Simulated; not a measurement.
# BaNiY2C5, CAM-B3LYP: a self-consistent calculation at fixed positions

Program: an electronic-structure code (development build), plane waves with its own PAW datasets. The cell is a known structure type with other elements put in, at an estimated volume. It was generated, and needn't be a real material.

## Input

Lengths are in Å, energies in eV and positions fractional. Keys for the starting density, mixing and convergence are left out.

```yaml
crystal:
  lattice:
    - [0.0, 5.740379, 0.0]
    - [3.746042, 0.0, 0.0]
    - [1.873021, 2.870189, -5.635846]
  atoms:
    - { symbol: Ba, position: [0.0, 0.0, 0.0] }
    - { symbol: Ni, position: [0.5, 0.5, 0.0] }
    - { symbol: "Y", position: [0.7025, 0.2025, 0.595] }
    - { symbol: "Y", position: [0.2975, 0.7975, 0.405] }
    - { symbol: C, position: [0.111, 0.3512, 0.2976] }
    - { symbol: C, position: [0.5914, 0.3512, 0.2976] }
    - { symbol: C, position: [0.889, 0.6488, 0.7024] }
    - { symbol: C, position: [0.4086, 0.6488, 0.7024] }
    - { symbol: C, position: [0.5, 0.0, 0.0] }
kpoints:
  mp_grid: { grid: [2, 3, 2], shift: [0, 0, 0] }
magnetization:
  spin_polarized: false
scf:
  occupations: { method: fermi_dirac }
hamiltonian:
  pseudopotentials: { kind: paw }
  xc: cam_b3lyp
basis:
  ecutwfc: 420
```

## Result

The hybrid ran on the mesh above. Its free energy and density were then corrected to a 4×5×3 mesh, by adding the change that a BLYP run showed between the two meshes.

- Free energy: -20793.9615 eV per cell, -2310.4402 eV per atom (its zero depends on the PAW datasets)
- Valence electrons: 70
- k-points at the start of the run: 6
- Spin: not polarised

Electrons near each atom are the smooth valence density's integral over a sphere (radii in Å: Ba 1.40, Ni 1.38, Y 1.40, C 1.06). The spheres may overlap, only waves up to 11 Å⁻¹ are summed, and the values aren't ionic charges.

| Atom | Electrons |
|---|---|
| Ba 1 | 7.48 |
| Ni 2 | 18.57 |
| Y 3 | 9.44 |
| Y 4 | 9.44 |
| C 5 | 3.55 |
| C 6 | 3.55 |
| C 7 | 3.55 |
| C 8 | 3.55 |
| C 9 | 3.77 |

Long-wave Fourier components of the smooth valence density, as its integral over the cell times exp(-iG·r), in electrons:

| h k l | d, Å | Re | Im |
|---|---|---|---|
| 0 0 1 | 5.636 | 8.52 | 0.00 |
| 1 0 1 | 5.115 | -18.1 | 0.00 |
| 1 0 0 | 5.115 | -18.1 | 0.00 |
| 0 1 0 | 3.555 | -10.1 | 0.00 |
| 0 1 1 | 3.555 | -10.1 | 0.00 |
| 1 0 2 | 3.144 | -3.22 | 0.00 |
| 1 0 -1 | 3.144 | -3.22 | 0.00 |
| 1 1 1 | 3.137 | 4.45 | 0.00 |
| 1 -1 0 | 3.137 | 4.45 | 0.00 |
| 2 0 1 | 2.870 | 19.8 | 0.00 |
| 0 0 2 | 2.818 | 14.7 | 0.00 |
| 1 1 0 | 2.741 | 21.5 | 0.00 |
| 1 1 2 | 2.741 | 21.6 | 0.00 |
| 1 -1 1 | 2.741 | 21.5 | 0.00 |

This state isn't known to be the ground state.
